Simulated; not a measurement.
# Sc2Au2Si2, PBE: a self-consistent calculation at fixed positions

Program: an electronic-structure code (development build), plane waves with its own PAW datasets. The cell is a slab in vacuum. It was generated, and needn't be a real material.

## Input

Lengths are in Å, energies in eV and positions fractional. Keys for the starting density, mixing and convergence are left out.

```yaml
crystal:
  lattice:
    - [6.717584, 0.0, 0.0]
    - [-0.084029, 4.115314, 0.0]
    - [0.0, 0.0, 12.655624]
  atoms:
    - { symbol: Sc, position: [0.510636, 0.643415, 0.246212] }
    - { symbol: Au, position: [0.222839, 0.573661, 0.059495] }
    - { symbol: Au, position: [0.788225, 0.554544, 0.049495] }
    - { symbol: Sc, position: [0.027883, 0.594571, 0.237135] }
    - { symbol: Si, position: [0.294773, 0.096453, 0.14374] }
    - { symbol: Si, position: [0.717903, 0.042661, 0.150791] }
kpoints:
  mp_grid: { grid: [3, 5, 1], shift: [0.0, 0.5, 0.0] }
magnetization:
  spin_polarized: false
scf:
  occupations: { method: fermi_dirac, width: 0.0646 }
  lower_state_search: "off"
hamiltonian:
  pseudopotentials: { kind: paw }
  xc: pbe
basis:
  ecutwfc: 420
```

## Result

- Free energy: -31839.6253 eV per cell, -5306.6042 eV per atom (its zero depends on the PAW datasets)
- Energy extrapolated to zero smearing: -31839.5747 eV per cell
- Valence electrons: 68
- k-points at the start of the run: 8
- Spin: not polarised

Electrons near each atom are the smooth valence density's integral over a sphere (radii in Å: Sc 1.40, Au 1.40, Si 1.40). The spheres may overlap, only waves up to 11 Å⁻¹ are summed, and the values aren't ionic charges.

| Atom | Electrons |
|---|---|
| Sc 1 | 9.56 |
| Au 2 | 18.00 |
| Au 3 | 17.85 |
| Sc 4 | 9.45 |
| Si 5 | 3.51 |
| Si 6 | 3.38 |

Long-wave Fourier components of the smooth valence density, as its integral over the cell times exp(-iG·r), in electrons:

| h k l | d, Å | Re | Im |
|---|---|---|---|
| 0 0 1 | 12.656 | 40.5 | -39.4 |
| 1 0 0 | 6.716 | 5.39 | -1.22 |
| 0 0 2 | 6.328 | 5.68 | -29.3 |
| 1 0 1 | 5.933 | 4.18 | -0.97 |
| 1 0 -1 | 5.933 | 7.99 | 0.89 |
| 1 0 2 | 4.606 | 3.71 | -1.97 |
| 1 0 -2 | 4.606 | 7.30 | 5.38 |
| 0 0 3 | 4.218 | 8.32 | -10.6 |
| 0 1 0 | 4.115 | -34.0 | 20.0 |
| 0 1 1 | 3.914 | -10.4 | 26.9 |
| 0 1 -1 | 3.914 | -35.7 | -6.83 |
| 1 0 3 | 3.572 | 1.58 | -2.53 |
| 1 0 -3 | 3.572 | 3.32 | 6.94 |
| 1 -1 0 | 3.541 | -8.38 | -0.17 |

This state isn't known to be the ground state.
